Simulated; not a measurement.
# SmO6MoBa2, r2SCAN: a self-consistent calculation at fixed positions

Program: an electronic-structure code (development build), plane waves with its own PAW datasets. The cell is strained, with displaced atoms. It was generated, and needn't be a real material.

## Input

Lengths are in Å, energies in eV and positions fractional. Keys for the starting density, mixing and convergence are left out.

```yaml
crystal:
  lattice:
    - [-0.020463, 6.034733, -0.060713]
    - [5.900167, -0.020463, 0.022604]
    - [2.923812, 3.050216, -4.192567]
  atoms:
    - { symbol: Sm, position: [0.506601, 0.508519, 0.981686] }
    - { symbol: O, position: [0.222255, 0.23179, 0.547641] }
    - { symbol: O, position: [0.756481, 0.762375, 0.465502] }
    - { symbol: Mo, position: [0.001449, 0.021696, 0.984256] }
    - { symbol: Ba, position: [0.729369, 0.240116, 0.532335] }
    - { symbol: Ba, position: [0.256022, 0.745101, 0.509234] }
    - { symbol: O, position: [0.226819, 0.267532, 0.988916] }
    - { symbol: O, position: [0.232481, 0.805048, 0.982583] }
    - { symbol: O, position: [0.769914, 0.756871, 0.988894] }
    - { symbol: O, position: [0.756582, 0.220917, 0.977895] }
kpoints:
  mp_grid: { grid: [4, 4, 4], shift: [0.5, 0.0, 0.0] }
magnetization:
  spin_polarized: false
scf:
  occupations: { method: cold, width: 0.1401 }
  lower_state_search: standard
hamiltonian:
  pseudopotentials: { kind: paw }
  xc: r2scan
basis:
  ecutwfc: 500
```

## Result

- Free energy: -28574.6944 eV per cell, -2857.4694 eV per atom (its zero depends on the PAW datasets)
- Energy extrapolated to zero smearing: -28574.7083 eV per cell
- Valence electrons: 86
- k-points at the start of the run: 32
- Spin: not polarised

Electrons near each atom are the smooth valence density's integral over a sphere (radii in Å: Sm 1.40, O 0.95, Mo 1.40, Ba 1.40). The spheres may overlap, only waves up to 11 Å⁻¹ are summed, and the values aren't ionic charges.

| Atom | Electrons |
|---|---|
| Sm 1 | 14.05 |
| O 2 | 5.81 |
| O 3 | 5.76 |
| Mo 4 | 13.67 |
| Ba 5 | 7.37 |
| Ba 6 | 7.36 |
| O 7 | 5.75 |
| O 8 | 5.76 |
| O 9 | 5.73 |
| O 10 | 5.79 |

Long-wave Fourier components of the smooth valence density, as its integral over the cell times exp(-iG·r), in electrons:

| h k l | d, Å | Re | Im |
|---|---|---|---|
| 1 0 1 | 4.938 | 2.36 | 0.28 |
| 1 0 0 | 4.843 | 0.87 | 0.53 |
| 0 1 0 | 4.835 | 2.08 | -0.89 |
| 0 1 1 | 4.801 | 3.57 | -1.10 |
| 1 -1 0 | 4.233 | 21.2 | 1.65 |
| 1 1 1 | 4.204 | 20.4 | 1.43 |
| 0 0 1 | 4.173 | 21.0 | 6.16 |
| 2 0 1 | 3.017 | 14.5 | -1.08 |
| 1 -1 1 | 3.001 | 14.4 | 1.17 |
| 1 1 2 | 2.975 | 13.6 | 1.52 |
| 0 2 1 | 2.950 | 14.7 | -0.44 |
| 1 1 0 | 2.949 | 13.4 | -1.86 |
| 1 -1 -1 | 2.943 | 14.1 | -0.39 |
| 2 -1 1 | 2.580 | -1.13 | 0.40 |

This state isn't known to be the ground state.
